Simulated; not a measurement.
# SrPt3Cr2, RPBE +U with spin-orbit coupling: a self-consistent calculation at fixed positions

Program: an electronic-structure code (development build), plane waves with its own PAW datasets. The cell is a known structure type with other elements put in, at an estimated volume. It was generated, and needn't be a real material.

## Input

Lengths are in Å, energies in eV and positions fractional. Keys for the starting density, mixing and convergence are left out.

```yaml
crystal:
  lattice:
    - [5.519365, 0.0, 0.0]
    - [-2.759683, 4.779915, 0.0]
    - [0.0, 0.0, 3.795203]
  atoms:
    - { symbol: Sr, position: [0.0, 0.0, 0.0] }
    - { symbol: Pt, position: [0.5, 0.0, 0.5] }
    - { symbol: Pt, position: [0.5, 0.5, 0.5] }
    - { symbol: Pt, position: [0.0, 0.5, 0.5] }
    - { symbol: Cr, position: [0.66667, 0.33333, 0.0], spin: 3, spin_axis: [-0.87534, 0.47879, 0.06744] }
    - { symbol: Cr, position: [0.33333, 0.66667, 0.0], spin: 3, spin_axis: [-0.87534, 0.47879, 0.06744] }
kpoints:
  mp_grid: { grid: [4, 4, 5], shift: [0.0, 0.0, 0.0] }
magnetization:
  noncollinear: true
  spin_orbit: true
scf:
  occupations: { method: methfessel_paxton, width: 0.0127 }
hamiltonian:
  pseudopotentials: { kind: paw_fr }
  xc: rpbe
  hubbard:
    projectors: all-electron-ortho-atomic
    sites: [{ species: Cr, l: d, u_eff: 4.64 }]
basis:
  ecutwfc: 420
```

## Result

- Free energy: -48026.2273 eV per cell, -8004.3712 eV per atom (its zero depends on the PAW datasets)
- Energy extrapolated to zero smearing: -48026.2273 eV per cell
- Valence electrons: 92
- k-points at the start of the run: 42
- Spin: spinor wavefunctions
- Total spin moment of the cell: about (-8.5, -0.1, 0.0) μB

Electrons near each atom are the smooth valence density's integral over a sphere (radii in Å: Sr 1.40, Pt 1.40, Cr 1.40). The spheres may overlap, only waves up to 11 Å⁻¹ are summed, and the values aren't ionic charges. The spin moments are the program's own, under a smooth weight round each atom that overlaps its neighbours', so an atom can show some of a neighbour's spin and they needn't add up to the total.

| Atom | Electrons | Spin moment (x, y, z), μB |
|---|---|---|
| Sr 1 | 8.14 | -0.06, 0.00, 0.00 |
| Pt 2 | 17.32 | -0.11, 0.00, 0.00 |
| Pt 3 | 17.32 | -0.11, 0.00, 0.00 |
| Pt 4 | 17.32 | -0.11, 0.00, 0.00 |
| Cr 5 | 13.89 | -3.48, -0.04, 0.00 |
| Cr 6 | 13.89 | -3.48, -0.04, 0.00 |

Eigenvalues of the Hubbard occupation matrices (spin and orbital together):

- Cr 5 3d: 0.06 0.06 0.09 0.11 0.11 0.85 0.86 0.97 0.97 0.97
- Cr 6 3d: 0.06 0.06 0.09 0.11 0.11 0.85 0.86 0.97 0.97 0.97

Long-wave Fourier components of the smooth valence density, as its integral over the cell times exp(-iG·r), in electrons:

| h k l | d, Å | Re | Im |
|---|---|---|---|
| 0 1 0 | 4.780 | -19.4 | 0.00 |
| 1 -1 0 | 4.780 | -19.4 | 0.00 |
| 1 0 0 | 4.780 | -19.4 | 0.00 |
| 0 0 1 | 3.795 | -11.6 | 0.00 |
| 0 1 1 | 2.972 | 5.95 | 0.00 |
| 0 1 -1 | 2.972 | 5.95 | 0.00 |
| 1 -1 1 | 2.972 | 5.94 | 0.00 |
| 1 -1 -1 | 2.972 | 5.94 | 0.00 |
| 1 0 1 | 2.972 | 5.94 | 0.00 |
| 1 0 -1 | 2.972 | 5.94 | 0.00 |
| 1 -2 0 | 2.760 | 11.9 | 0.00 |
| 1 1 0 | 2.760 | 11.9 | 0.00 |
| 2 -1 0 | 2.760 | 11.9 | 0.00 |
| 0 2 0 | 2.390 | 20.5 | 0.00 |

This state isn't known to be the ground state.
